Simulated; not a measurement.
# PrAl2Si2, a composed functional: a self-consistent calculation at fixed positions

Program: an electronic-structure code (development build), plane waves with its own PAW datasets. The cell is a known structure type with other elements put in, then strained and with its atoms displaced. It was generated, and needn't be a real material.

## Input

Lengths are in Å, energies in eV and positions fractional. Keys for the starting density, mixing and convergence are left out.

```yaml
crystal:
  lattice:
    - [1.918352, 3.541527, 0.079952]
    - [-2.146835, 3.673442, 0.155763]
    - [-0.131155, 0.23544, 7.179866]
  atoms:
    - { symbol: Pr, position: [0.011103, 0.013122, 4.8e-05] }
    - { symbol: Al, position: [0.325046, 0.324927, 0.63712] }
    - { symbol: Al, position: [0.684398, 0.653694, 0.368823] }
    - { symbol: Si, position: [0.333938, 0.331129, 0.275] }
    - { symbol: Si, position: [0.676176, 0.662874, 0.745918] }
kpoints:
  mp_grid: { grid: [5, 5, 3], shift: [0.0, 0.5, 0.0] }
magnetization:
  spin_polarized: false
scf:
  occupations: { method: fermi_dirac }
  lower_state_search: "off"
hamiltonian:
  pseudopotentials: { kind: paw }
  xc: { exchange: rpw86, correlation: vwn5 }
basis:
  ecutwfc: 420
```

## Result

- Free energy: -9509.4305 eV per cell, -1901.8861 eV per atom (its zero depends on the PAW datasets)
- Energy extrapolated to zero smearing: -9509.2264 eV per cell
- Valence electrons: 27
- k-points at the start of the run: 38
- Spin: not polarised

Electrons near each atom are the smooth valence density's integral over a sphere (radii in Å: Pr 1.40, Al 1.40, Si 1.40). The spheres may overlap, only waves up to 11 Å⁻¹ are summed, and the values aren't ionic charges.

| Atom | Electrons |
|---|---|
| Pr 1 | 10.50 |
| Al 2 | 2.23 |
| Al 3 | 2.24 |
| Si 4 | 3.63 |
| Si 5 | 3.62 |

Long-wave Fourier components of the smooth valence density, as its integral over the cell times exp(-iG·r), in electrons:

| h k l | d, Å | Re | Im |
|---|---|---|---|
| 0 0 1 | 7.165 | 7.34 | 0.10 |
| 0 1 0 | 3.632 | 4.17 | -0.70 |
| 1 1 0 | 3.596 | 3.99 | -1.10 |
| 0 0 2 | 3.583 | 3.28 | 0.49 |
| 1 0 0 | 3.443 | 4.38 | -0.40 |
| 0 1 1 | 3.324 | 5.44 | -0.33 |
| 1 1 1 | 3.300 | 8.72 | -1.21 |
| 0 1 -1 | 3.161 | 8.08 | -0.33 |
| 1 1 -1 | 3.135 | 5.03 | -0.98 |
| 1 0 1 | 3.106 | 4.88 | -0.24 |
| 1 0 -1 | 3.101 | 7.77 | -0.32 |
| 0 1 2 | 2.634 | 5.21 | -0.52 |
| 1 1 2 | 2.623 | 5.57 | -0.76 |
| 1 0 2 | 2.485 | 4.58 | -0.39 |

This state isn't known to be the ground state.
